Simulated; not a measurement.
# Na6O5Pb, PBEsol: a self-consistent calculation at fixed positions

Program: an electronic-structure code (development build), plane waves with its own PAW datasets. The cell is a slab in vacuum. It was generated, and needn't be a real material.

## Input

Lengths are in Å, energies in eV and positions fractional. Keys for the starting density, mixing and convergence are left out.

```yaml
crystal:
  lattice:
    - [6.290335, 0.0, 0.0]
    - [-1.278431, -6.106816, 0.0]
    - [0.0, 0.0, 20.720976]
  atoms:
    - { symbol: Na, position: [0.553975, 0.03958, 0.42225228] }
    - { symbol: Na, position: [0.974803, 0.464874, 0.41850274] }
    - { symbol: Na, position: [0.230402, 0.172241, 0.51177322] }
    - { symbol: Na, position: [0.822995, 0.776209, 0.50826923] }
    - { symbol: O, position: [0.99762, 0.56404, 0.58019712] }
    - { symbol: O, position: [0.233944, 0.780545, 0.41902387] }
    - { symbol: O, position: [0.437666, 0.029192, 0.58130174] }
    - { symbol: O, position: [0.533422, 0.457024, 0.51711156] }
    - { symbol: O, position: [0.899896, 0.109104, 0.45777399] }
    - { symbol: Na, position: [0.293994, 0.712313, 0.51941701] }
    - { symbol: Na, position: [0.429424, 0.52978, 0.41021234] }
    - { symbol: Pb, position: [0.705667, 0.326077, 0.58978766] }
kpoints:
  mp_grid: { grid: [3, 3, 1], shift: [0.5, 0.5, 0.0] }
magnetization:
  spin_polarized: false
scf:
  occupations: { method: fermi_dirac }
  lower_state_search: "off"
hamiltonian:
  pseudopotentials: { kind: paw }
  xc: pbesol
efield:
  axis: 3
  dipole_correction: true
basis:
  ecutwfc: 420
```

## Result

- Free energy: -23409.9282 eV per cell, -1950.8273 eV per atom (its zero depends on the PAW datasets)
- Energy extrapolated to zero smearing: -23409.8551 eV per cell
- Valence electrons: 98
- k-points at the start of the run: 5
- Spin: not polarised

Electrons near each atom are the smooth valence density's integral over a sphere (radii in Å: Na 1.40, O 0.95, Pb 1.40). The spheres may overlap, only waves up to 11 Å⁻¹ are summed, and the values aren't ionic charges.

| Atom | Electrons |
|---|---|
| Na 1 | 8.36 |
| Na 2 | 8.35 |
| Na 3 | 8.43 |
| Na 4 | 8.36 |
| O 5 | 5.46 |
| O 6 | 5.49 |
| O 7 | 5.42 |
| O 8 | 5.57 |
| O 9 | 5.45 |
| Na 10 | 8.51 |
| Na 11 | 8.39 |
| Pb 12 | 12.01 |

Long-wave Fourier components of the smooth valence density, as the integral over the cell of the density times exp(-iG·r), in electrons:

| h k l | d, Å | Re | Im |
|---|---|---|---|
| 0 0 1 | 20.721 | -88.9 | -1.66 |
| 0 0 2 | 10.361 | 64.7 | 2.95 |
| 0 0 3 | 6.907 | -33.3 | -3.35 |
| 1 0 0 | 6.157 | -7.47 | -0.56 |
| 0 1 0 | 6.107 | -9.34 | -1.83 |
| 1 0 1 | 5.902 | 0.53 | 0.95 |
| 1 0 -1 | 5.902 | 11.9 | 1.43 |
| 0 1 1 | 5.858 | 12.6 | 0.32 |
| 0 1 -1 | 5.858 | 2.53 | 1.40 |
| 1 0 2 | 5.293 | 5.71 | -2.08 |
| 1 0 -2 | 5.293 | -11.8 | -3.51 |
| 0 1 2 | 5.261 | -10.7 | 2.93 |
| 0 1 -2 | 5.261 | 4.78 | 0.34 |
| 0 0 4 | 5.180 | 4.25 | 2.22 |

This state isn't known to be the ground state.
